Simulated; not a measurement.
# Se2Pd2, a composed functional: a self-consistent calculation at fixed positions

Program: an electronic-structure code (development build), plane waves with its own PAW datasets. The cell is a known structure type with other elements put in, then strained and with its atoms displaced. It was generated, and needn't be a real material.

## Input

Lengths are in Å, energies in eV and positions fractional. Keys for the starting density, mixing and convergence are left out.

```yaml
crystal:
  lattice:
    - [4.011946, -0.004625, -0.002169]
    - [-2.009979, 3.465228, -0.004616]
    - [-0.002976, -0.009032, 5.484205]
  atoms:
    - { symbol: Se, position: [0.332792, 0.666582, 0.244799] }
    - { symbol: Se, position: [0.658695, 0.33768, 0.753814] }
    - { symbol: Pd, position: [0.009751, 0.002632, 0.00492] }
    - { symbol: Pd, position: [0.007296, 0.005234, 0.488188] }
kpoints:
  mp_grid: { grid: [5, 5, 4], shift: [0.0, 0.5, 0.0] }
magnetization:
  spin_polarized: false
scf:
  occupations: { method: gaussian, width: 0.159 }
  lower_state_search: "off"
hamiltonian:
  pseudopotentials: { kind: paw }
  xc: { exchange: rpw86, correlation: pbe }
basis:
  ecutwfc: 420
```

## Result

- Free energy: -25041.5707 eV per cell, -6260.3927 eV per atom (its zero depends on the PAW datasets)
- Energy extrapolated to zero smearing: -25041.5587 eV per cell
- Valence electrons: 68
- k-points at the start of the run: 51
- Spin: not polarised

Electrons near each atom are the smooth valence density's integral over a sphere (radii in Å: Se 1.40, Pd 1.40). The spheres may overlap, only waves up to 11 Å⁻¹ are summed, and the values aren't ionic charges.

| Atom | Electrons |
|---|---|
| Se 1 | 14.95 |
| Se 2 | 14.91 |
| Pd 3 | 17.33 |
| Pd 4 | 17.29 |

Long-wave Fourier components of the smooth valence density, as the integral over the cell of the density times exp(-iG·r), in electrons:

| h k l | d, Å | Re | Im |
|---|---|---|---|
| 0 0 1 | 5.484 | 0.82 | -1.63 |
| 1 -1 0 | 3.475 | 14.7 | -1.19 |
| 1 0 0 | 3.468 | 13.5 | -1.70 |
| 0 1 0 | 3.463 | 13.7 | -0.48 |
| 1 -1 1 | 2.936 | 18.5 | -0.75 |
| 1 0 -1 | 2.935 | 18.0 | 1.43 |
| 1 -1 -1 | 2.934 | -19.1 | 0.16 |
| 0 1 -1 | 2.932 | -18.6 | 1.73 |
| 1 0 1 | 2.928 | -18.5 | -1.96 |
| 0 1 1 | 2.924 | 18.0 | -1.18 |
| 0 0 2 | 2.742 | 1.12 | 0.76 |
| 1 0 -2 | 2.154 | 25.8 | -1.43 |
| 1 -1 2 | 2.153 | 25.0 | 0.64 |
| 0 1 -2 | 2.153 | 24.0 | -1.29 |

This state isn't known to be the ground state.
